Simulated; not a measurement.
# O4F4In4, r2SCAN: a self-consistent calculation at fixed positions

Program: an electronic-structure code (development build), plane waves with its own PAW datasets. The cell is strained, with displaced atoms. It was generated, and needn't be a real material.

## Input

Lengths are in Å, energies in eV and positions fractional. Keys for the starting density, mixing and convergence are left out.

```yaml
crystal:
  lattice:
    - [-4.240889, 7.2e-05, 3.576894]
    - [4.247926, -0.000882, 3.585247]
    - [0.002937, 5.180065, 3.580485]
  atoms:
    - { symbol: O, position: [0.724415, 0.967679, 0.504254] }
    - { symbol: O, position: [0.05065, 0.256761, 0.951334] }
    - { symbol: O, position: [0.288179, 0.003065, 0.485927] }
    - { symbol: O, position: [0.999769, 0.752329, 0.009296] }
    - { symbol: F, position: [0.510689, 0.507234, 0.005083] }
    - { symbol: F, position: [0.024104, 0.481142, 0.48797] }
    - { symbol: F, position: [0.4921, 0.477409, 0.493064] }
    - { symbol: F, position: [0.484053, 0.004374, 0.003546] }
    - { symbol: In, position: [0.670759, 0.334981, 0.223011] }
    - { symbol: In, position: [0.085859, 0.943341, 0.246897] }
    - { symbol: In, position: [0.300905, 0.619679, 0.78999] }
    - { symbol: In, position: [0.907092, 0.059892, 0.751159] }
kpoints:
  mp_grid: { grid: [4, 4, 4], shift: [0.0, 0.0, 0.0] }
magnetization:
  spin_polarized: false
scf:
  occupations: { method: fermi_dirac, width: 0.0332 }
  lower_state_search: "off"
hamiltonian:
  pseudopotentials: { kind: paw }
  xc: r2scan
basis:
  ecutwfc: 500
```

## Result

- Free energy: -27964.1518 eV per cell, -2330.3460 eV per atom (its zero depends on the PAW datasets)
- Energy extrapolated to zero smearing: -27964.1518 eV per cell
- Valence electrons: 104
- k-points at the start of the run: 36
- Spin: not polarised

Electrons near each atom are the smooth valence density's integral over a sphere (radii in Å: O 0.95, F 0.96, In 1.40). The spheres may overlap, only waves up to 11 Å⁻¹ are summed, and the values aren't ionic charges.

| Atom | Electrons |
|---|---|
| O 1 | 5.65 |
| O 2 | 5.81 |
| O 3 | 5.67 |
| O 4 | 5.70 |
| F 5 | 6.82 |
| F 6 | 6.73 |
| F 7 | 6.74 |
| F 8 | 6.76 |
| In 9 | 11.56 |
| In 10 | 11.48 |
| In 11 | 11.70 |
| In 12 | 11.37 |

Long-wave Fourier components of the smooth valence density, as its integral over the cell times exp(-iG·r), in electrons:

| h k l | d, Å | Re | Im |
|---|---|---|---|
| 0 0 1 | 5.181 | 4.12 | -0.32 |
| 0 1 0 | 4.844 | 4.23 | -2.50 |
| 0 1 1 | 4.843 | -6.66 | -0.36 |
| 1 0 0 | 4.836 | 4.62 | -3.51 |
| 1 0 1 | 4.836 | 5.63 | 1.33 |
| 1 -1 0 | 4.244 | 3.35 | 0.87 |
| 1 1 1 | 3.581 | -1.45 | -2.34 |
| 1 -1 1 | 3.284 | -28.2 | -0.79 |
| 1 -1 -1 | 3.283 | 29.3 | -2.79 |
| 1 1 0 | 2.946 | 24.0 | 3.73 |
| 1 1 2 | 2.946 | -29.3 | -2.91 |
| 0 1 -1 | 2.922 | 4.33 | 2.30 |
| 0 1 2 | 2.921 | -8.61 | -0.26 |
| 1 0 -1 | 2.920 | -6.56 | -3.46 |

This state isn't known to be the ground state.
